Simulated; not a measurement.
# ScV2O8K3, r2SCAN: a self-consistent calculation at fixed positions

Program: an electronic-structure code (development build), plane waves with its own PAW datasets. The cell is strained, with displaced atoms. It was generated, and needn't be a real material.

## Input

Lengths are in Å, energies in eV and positions fractional. Keys for the starting density, mixing and convergence are left out.

```yaml
crystal:
  lattice:
    - [5.77942817, -0.05952913, 0.1309732]
    - [-2.94126785, 5.13642447, -0.02183004]
    - [0.16984842, 0.0653729, 7.22574422]
  atoms:
    - { symbol: Sc, position: [0.00334336, 0.99233472, 0.49548766] }
    - { symbol: V, position: [0.67823451, 0.35964053, 0.75309044] }
    - { symbol: V, position: [0.32232779, 0.66667661, 0.25839141] }
    - { symbol: O, position: [0.67319619, 0.31787307, 0.9576455] }
    - { symbol: O, position: [0.34929892, 0.68458678, 0.03616398] }
    - { symbol: O, position: [0.32369937, 0.17059034, 0.6621366] }
    - { symbol: O, position: [0.82044043, 0.15511186, 0.66887878] }
    - { symbol: O, position: [0.84379395, 0.68888046, 0.67464918] }
    - { symbol: O, position: [0.16792177, 0.32401008, 0.33001518] }
    - { symbol: O, position: [0.16236417, 0.80651002, 0.32673048] }
    - { symbol: O, position: [0.64832664, 0.82828427, 0.33227191] }
    - { symbol: K, position: [0.65865796, 0.33400538, 0.30643901] }
    - { symbol: K, position: [0.35305232, 0.68295486, 0.68462959] }
    - { symbol: K, position: [0.00164026, 0.00925702, 0.00231383] }
kpoints:
  mp_grid: { grid: [4, 4, 3], shift: [0.5, 0.0, 0.0] }
magnetization:
  spin_polarized: false
scf:
  occupations: { method: fermi_dirac }
  lower_state_search: "off"
hamiltonian:
  pseudopotentials: { kind: paw }
  xc: r2scan
basis:
  ecutwfc: 500
```

## Result

- Free energy: -17166.9729 eV per cell, -1226.2123 eV per atom (its zero depends on the PAW datasets)
- Energy extrapolated to zero smearing: -17166.9729 eV per cell
- Valence electrons: 112
- k-points at the start of the run: 24
- Spin: not polarised

Electrons near each atom are the smooth valence density's integral over a sphere (radii in Å: Sc 1.40, V 1.40, O 0.95, K 1.40). The spheres may overlap, only waves up to 11 Å⁻¹ are summed, and the values aren't ionic charges.

| Atom | Electrons |
|---|---|
| Sc 1 | 10.05 |
| V 2 | 14.69 |
| V 3 | 15.41 |
| O 4 | 5.94 |
| O 5 | 5.78 |
| O 6 | 5.68 |
| O 7 | 5.67 |
| O 8 | 5.77 |
| O 9 | 5.73 |
| O 10 | 5.92 |
| O 11 | 5.76 |
| K 12 | 7.87 |
| K 13 | 7.89 |
| K 14 | 7.82 |

Long-wave Fourier components of the smooth valence density, as its integral over the cell times exp(-iG·r), in electrons:

| h k l | d, Å | Re | Im |
|---|---|---|---|
| 0 0 1 | 7.219 | -13.7 | -0.39 |
| 0 1 0 | 5.105 | -1.57 | 2.17 |
| 1 -1 0 | 5.072 | -2.01 | 0.30 |
| 1 0 0 | 4.981 | -2.27 | -0.05 |
| 1 -1 1 | 4.213 | 9.34 | 1.82 |
| 0 1 1 | 4.205 | 9.58 | -1.31 |
| 1 0 1 | 4.197 | -24.6 | 1.64 |
| 0 1 -1 | 4.133 | -21.6 | -1.75 |
| 1 -1 -1 | 4.090 | -23.9 | -1.99 |
| 1 0 -1 | 4.009 | 12.3 | 1.42 |
| 0 0 2 | 3.610 | -20.8 | 1.21 |
| 1 0 2 | 2.993 | 12.9 | -0.76 |
| 1 -1 2 | 2.986 | 18.2 | -0.40 |
| 0 1 2 | 2.973 | 20.9 | -3.33 |

This state isn't known to be the ground state.
